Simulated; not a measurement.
# LiBi2O4Br, r2SCAN with spin-orbit coupling: a self-consistent calculation at fixed positions

Program: an electronic-structure code (development build), plane waves with its own PAW datasets. The cell is a known structure type with other elements put in, at an estimated volume. It was generated, and needn't be a real material.

## Input

Lengths are in Å, energies in eV and positions fractional. Keys for the starting density, mixing and convergence are left out.

```yaml
crystal:
  lattice:
    - [3.705866, 0.0, 0.0]
    - [0.0, 3.705866, 0.0]
    - [0.0, 0.0, 8.943725]
  atoms:
    - { symbol: Li, position: [0.0, 0.0, 0.0] }
    - { symbol: Bi, position: [0.5, 0.5, 0.7344] }
    - { symbol: Bi, position: [0.5, 0.5, 0.2656] }
    - { symbol: O, position: [0.5, 0.0, 0.847] }
    - { symbol: O, position: [0.0, 0.5, 0.847] }
    - { symbol: O, position: [0.5, 0.0, 0.153] }
    - { symbol: O, position: [0.0, 0.5, 0.153] }
    - { symbol: Br, position: [0.0, 0.0, 0.5] }
kpoints:
  mp_grid: { grid: [5, 5, 2], shift: [0.0, 0.0, 0.5] }
magnetization:
  noncollinear: true
  spin_orbit: true
scf:
  occupations: { method: fermi_dirac, width: 0.0987 }
hamiltonian:
  pseudopotentials: { kind: paw_fr }
  xc: r2scan
basis:
  ecutwfc: 500
```

## Result

- Free energy: -30020.0905 eV per cell, -3752.5113 eV per atom (its zero depends on the PAW datasets)
- Energy extrapolated to zero smearing: -30020.0245 eV per cell
- Valence electrons: 64
- k-points at the start of the run: 6
- Spin: spinor wavefunctions, with every site's spin moment under 0.01 μB

Electrons near each atom are the smooth valence density's integral over a sphere (radii in Å: Li 1.40, Bi 1.40, O 0.95, Br 1.40). The spheres may overlap, only waves up to 11 Å⁻¹ are summed, and the values aren't ionic charges.

| Atom | Electrons |
|---|---|
| Li 1 | 2.78 |
| Bi 2 | 12.99 |
| Bi 3 | 12.99 |
| O 4 | 5.65 |
| O 5 | 5.65 |
| O 6 | 5.65 |
| O 7 | 5.65 |
| Br 8 | 6.09 |

Long-wave Fourier components of the smooth valence density, as its integral over the cell times exp(-iG·r), in electrons:

| h k l | d, Å | Re | Im |
|---|---|---|---|
| 0 0 1 | 8.944 | 7.15 | 0.00 |
| 0 0 2 | 4.472 | -21.3 | 0.00 |
| 0 1 0 | 3.706 | -12.8 | 0.00 |
| 1 0 0 | 3.706 | -12.8 | 0.00 |
| 0 1 1 | 3.424 | 0.34 | 0.00 |
| 0 1 -1 | 3.424 | 0.34 | 0.00 |
| 1 0 1 | 3.424 | 0.34 | 0.00 |
| 1 0 -1 | 3.424 | 0.34 | 0.00 |
| 0 0 3 | 2.981 | -13.6 | 0.00 |
| 0 1 2 | 2.853 | 19.0 | 0.00 |
| 0 1 -2 | 2.853 | 19.0 | 0.00 |
| 1 0 2 | 2.853 | 19.0 | 0.00 |
| 1 0 -2 | 2.853 | 19.0 | 0.00 |
| 1 1 0 | 2.620 | 1.06 | 0.00 |

This state isn't known to be the ground state.
